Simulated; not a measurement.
# GdPbAu, PBE +U: a self-consistent calculation at fixed positions

Program: an electronic-structure code (development build), plane waves with its own PAW datasets. The cell is strained, with displaced atoms. It was generated, and needn't be a real material.

## Input

Lengths are in Å, energies in eV and positions fractional. Keys for the starting density, mixing and convergence are left out.

```yaml
crystal:
  lattice:
    - [-0.040128, 3.403704, 3.394812]
    - [3.445881, -0.059147, 3.41383]
    - [3.404091, 3.380933, -0.017357]
  atoms:
    - { symbol: Gd, position: [0.537909, 0.479306, 0.526696] }
    - { symbol: Pb, position: [0.021434, 0.979456, 0.979809] }
    - { symbol: Au, position: [0.254409, 0.268332, 0.242122] }
kpoints:
  mp_grid: { grid: [5, 5, 5], shift: [0.0, 0.5, 0.5] }
magnetization:
  spin_polarized: false
scf:
  occupations: { method: gaussian, width: 0.169 }
hamiltonian:
  pseudopotentials: { kind: paw }
  xc: pbe
  hubbard:
    projectors: all-electron-ortho-atomic
    sites: [{ species: Gd, l: f, u_eff: 3.48 }]
basis:
  ecutwfc: 420
```

## Result

- Free energy: -34381.5045 eV per cell, -11460.5015 eV per atom (its zero depends on the PAW datasets)
- Energy extrapolated to zero smearing: -34381.4786 eV per cell
- Valence electrons: 51
- k-points at the start of the run: 63
- Spin: not polarised

Electrons near each atom are the smooth valence density's integral over a sphere (radii in Å: Gd 1.40, Pb 1.40, Au 1.40). The spheres may overlap, only waves up to 11 Å⁻¹ are summed, and the values aren't ionic charges.

| Atom | Electrons |
|---|---|
| Gd 1 | 15.94 |
| Pb 2 | 12.13 |
| Au 3 | 17.98 |

Eigenvalues of the Hubbard occupation matrices (for one spin):

- Gd 1 4f: 0.00 0.00 0.00 0.95 0.96 0.96 0.98

Long-wave Fourier components of the smooth valence density, as its integral over the cell times exp(-iG·r), in electrons:

| h k l | d, Å | Re | Im |
|---|---|---|---|
| 0 1 0 | 4.003 | -4.96 | -14.7 |
| 1 0 0 | 3.973 | -3.42 | -12.5 |
| 0 0 1 | 3.938 | -2.48 | -10.9 |
| 1 1 1 | 3.912 | -1.58 | 18.7 |
| 0 1 1 | 3.444 | 6.97 | 2.57 |
| 1 0 1 | 3.421 | 6.23 | -4.98 |
| 1 1 0 | 3.413 | 7.23 | 0.55 |
| 1 -1 0 | 2.457 | 23.2 | -3.83 |
| 0 1 -1 | 2.429 | 23.2 | 1.01 |
| 1 2 1 | 2.425 | 23.2 | -1.77 |
| 1 0 -1 | 2.424 | 23.4 | -2.80 |
| 2 1 1 | 2.403 | 22.3 | -5.40 |
| 1 1 2 | 2.399 | 22.4 | -2.67 |
| 0 2 1 | 2.090 | -1.53 | 8.40 |

This state isn't known to be the ground state.
